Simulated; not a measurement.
# OH2, a composed functional: a self-consistent calculation at fixed positions

Program: an electronic-structure code (development build), plane waves with its own PAW datasets. The system is an isolated atom, molecule or cluster in a periodic box.

## Input

Lengths are in Å, energies in eV and positions fractional. Keys for the starting density, mixing and convergence are left out.

```yaml
crystal:
  lattice:
    - [11.672758, 0.0, 0.0]
    - [0.0, 11.7096, 0.0]
    - [0.0, 0.0, 12.483095]
  atoms:
    - { symbol: O, position: [0.524242089, 0.502587239, 0.505646648] }
    - { symbol: H, position: [0.49441796, 0.52573896, 0.444874189] }
    - { symbol: H, position: [0.475757911, 0.47426104, 0.555125811] }
kpoints:
  mp_grid: { grid: [1, 1, 1], shift: [0.0, 0.0, 0.0] }
magnetization:
  spin_polarized: false
scf:
  occupations: { method: fermi_dirac }
  lower_state_search: "off"
hamiltonian:
  pseudopotentials: { kind: paw }
  xc: { exchange: r2scan, correlation: pbe }
basis:
  ecutwfc: 500
```

## Result

- Free energy: -600.2244 eV per cell, -200.0748 eV per atom (its zero depends on the PAW datasets)
- Energy extrapolated to zero smearing: -600.2244 eV per cell
- Valence electrons: 8
- k-points at the start of the run: 1
- Spin: not polarised

Electrons near each atom are the smooth valence density's integral over a sphere (radii in Å: O 0.95, H 0.66). The spheres may overlap, only waves up to 11 Å⁻¹ are summed, and the values aren't ionic charges.

| Atom | Electrons |
|---|---|
| O 1 | 6.16 |
| H 2 | 1.32 |
| H 3 | 1.24 |

Long-wave Fourier components of the smooth valence density, as its integral over the cell times exp(-iG·r), in electrons:

| h k l | d, Å | Re | Im |
|---|---|---|---|
| 0 0 1 | 12.483 | -7.76 | 0.23 |
| 0 1 0 | 11.710 | -7.77 | 0.11 |
| 1 0 0 | 11.673 | -7.71 | 0.88 |
| 0 1 1 | 8.540 | 7.58 | -0.33 |
| 0 1 -1 | 8.540 | 7.51 | 0.12 |
| 1 0 1 | 8.526 | 7.46 | -1.09 |
| 1 0 -1 | 8.526 | 7.50 | -0.64 |
| 1 1 0 | 8.267 | 7.47 | -0.96 |
| 1 -1 0 | 8.267 | 7.51 | -0.75 |
| 1 1 1 | 6.893 | -7.27 | 1.15 |
| 1 1 -1 | 6.893 | -7.23 | 0.73 |
| 1 -1 1 | 6.893 | -7.24 | 0.96 |
| 1 -1 -1 | 6.893 | -7.34 | 0.52 |
| 0 0 2 | 6.242 | 7.09 | -0.44 |

This state isn't known to be the ground state.
